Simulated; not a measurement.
# Sb2Te2Se, PBE: a self-consistent calculation at fixed positions

Program: an electronic-structure code (development build), plane waves with its own PAW datasets. The cell is a crystal's, with a point defect. It was generated, and needn't be a real material.

## Input

Lengths are in Å, energies in eV and positions fractional. Keys for the starting density, mixing and convergence are left out.

```yaml
crystal:
  lattice:
    - [4.083588, -0.025447, 0.054437]
    - [-2.063832, 3.643194, 0.034055]
    - [-1.921225, 1.389133, 9.721201]
  atoms:
    - { symbol: Sb, position: [0.603354, 0.434952, 0.795792] }
    - { symbol: Sb, position: [0.401132, 0.611287, 0.184744] }
    - { symbol: Te, position: [0.765305, 0.179785, 0.375569] }
    - { symbol: Te, position: [0.228078, 0.82356, 0.62655] }
    - { symbol: Se, position: [0.988557, 0.96406, 0.020174] }
kpoints:
  mp_grid: { grid: [5, 5, 2], shift: [0.0, 0.0, 0.5] }
magnetization:
  spin_polarized: false
scf:
  occupations: { method: fermi_dirac }
  lower_state_search: "off"
hamiltonian:
  pseudopotentials: { kind: paw }
  xc: pbe
basis:
  ecutwfc: 420
```

## Result

- Free energy: -32398.4668 eV per cell, -6479.6934 eV per atom (its zero depends on the PAW datasets)
- Energy extrapolated to zero smearing: -32398.4614 eV per cell
- Valence electrons: 78
- k-points at the start of the run: 25
- Spin: not polarised

Electrons near each atom are the smooth valence density's integral over a sphere (radii in Å: Sb 1.40, Te 1.40, Se 1.40). The spheres may overlap, only waves up to 11 Å⁻¹ are summed, and the values aren't ionic charges.

| Atom | Electrons |
|---|---|
| Sb 1 | 12.97 |
| Sb 2 | 12.94 |
| Te 3 | 14.08 |
| Te 4 | 14.08 |
| Se 5 | 14.95 |

Long-wave Fourier components of the smooth valence density, as the integral over the cell of the density times exp(-iG·r), in electrons:

| h k l | d, Å | Re | Im |
|---|---|---|---|
| 0 0 1 | 9.721 | 3.59 | -1.25 |
| 0 0 2 | 4.861 | -4.93 | -5.49 |
| 0 1 0 | 3.586 | 4.19 | 5.01 |
| 0 1 1 | 3.550 | -4.25 | 1.18 |
| 1 -1 -1 | 3.548 | 1.65 | -1.21 |
| 1 0 0 | 3.530 | -1.60 | 1.14 |
| 1 -1 0 | 3.480 | 1.24 | -1.43 |
| 1 0 -1 | 3.408 | 0.66 | 1.47 |
| 0 0 3 | 3.240 | 8.99 | -7.51 |
| 1 0 1 | 3.234 | 8.24 | -1.20 |
| 0 1 -1 | 3.205 | 2.94 | 6.88 |
| 1 -1 -2 | 3.204 | 5.69 | 1.48 |
| 0 1 2 | 3.130 | 46.6 | -1.12 |
| 1 -1 1 | 3.059 | 46.8 | 0.80 |

This state isn't known to be the ground state.
